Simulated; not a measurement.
# Ce2Hg4, PBE +U: a self-consistent calculation at fixed positions

Program: an electronic-structure code (development build), plane waves with its own PAW datasets. The cell matches entry 1525027 of the Crystallography Open Database, at 0.972 times its volume per atom.

## Input

Lengths are in Å, energies in eV and positions fractional. Keys for the starting density, mixing and convergence are left out.

```yaml
crystal:
  lattice:
    - [2.44778304, 4.23968702, 0.0]
    - [-2.44778304, 4.23968702, 3.50673896]
    - [4.89556608, 0.0, 3.50673896]
  atoms:
    - { symbol: Ce, position: [0.0, 0.0, 0.0] }
    - { symbol: Ce, position: [0.5, 0.5, 0.5] }
    - { symbol: Hg, position: [0.25, 0.4167, 0.0833] }
    - { symbol: Hg, position: [0.75, 0.9167, 0.5833] }
    - { symbol: Hg, position: [0.24995, 0.08335, 0.41665] }
    - { symbol: Hg, position: [0.74995, 0.58335, 0.91665] }
kpoints:
  mp_grid: { grid: [5, 4, 4], shift: [0.0, 0.0, 0.0] }
magnetization:
  spin_polarized: true
scf:
  occupations: { method: fermi_dirac, width: 0.0436 }
hamiltonian:
  pseudopotentials: { kind: paw }
  xc: pbe
  hubbard:
    projectors: atomic
    sites: [{ species: Ce, l: f, u: 6.43, j: 0.61 }]
basis:
  ecutwfc: 420
```

## Result

- Free energy: -68405.6526 eV per cell, -11400.9421 eV per atom (its zero depends on the PAW datasets)
- Energy extrapolated to zero smearing: -68405.6403 eV per cell
- Valence electrons: 104
- k-points at the start of the run: 42
- Spin: collinear
- Total spin moment of the cell: about 2.7 μB

Electrons near each atom are the smooth valence density's integral over a sphere (radii in Å: Ce 1.40, Hg 1.40). The spheres may overlap, only waves up to 11 Å⁻¹ are summed, and the values aren't ionic charges. The spin moments are the program's own, from other spheres that don't overlap.

| Atom | Electrons | Spin moment, μB |
|---|---|---|
| Ce 1 | 9.31 | 1.15 |
| Ce 2 | 9.31 | 1.15 |
| Hg 3 | 18.73 | 0.01 |
| Hg 4 | 18.73 | 0.01 |
| Hg 5 | 18.73 | 0.01 |
| Hg 6 | 18.73 | 0.01 |

Long-wave Fourier components of the smooth valence density, as its integral over the cell times exp(-iG·r), in electrons:

| h k l | d, Å | Re | Im |
|---|---|---|---|
| 1 1 0 | 4.240 | -17.0 | 0.00 |
| 1 0 1 | 4.240 | -17.0 | -0.01 |
| 0 1 -1 | 4.240 | -17.0 | 0.01 |
| 0 1 1 | 3.507 | -44.7 | 0.00 |
| 1 2 1 | 2.702 | 30.1 | 0.00 |
| 1 0 -1 | 2.702 | 30.1 | 0.00 |
| 0 0 2 | 2.702 | 30.1 | 0.01 |
| 0 2 0 | 2.702 | 30.1 | -0.01 |
| 1 1 2 | 2.702 | 30.1 | 0.01 |
| 1 -1 0 | 2.702 | 30.1 | 0.01 |
| 1 2 -1 | 2.448 | 46.7 | -0.01 |
| 2 1 1 | 2.448 | 46.7 | 0.01 |
| 1 -1 2 | 2.448 | 46.7 | 0.03 |
| 2 2 0 | 2.120 | -12.9 | 0.00 |

This state isn't known to be the ground state. An open f shell has many self-consistent states, and a run often ends in a higher one.
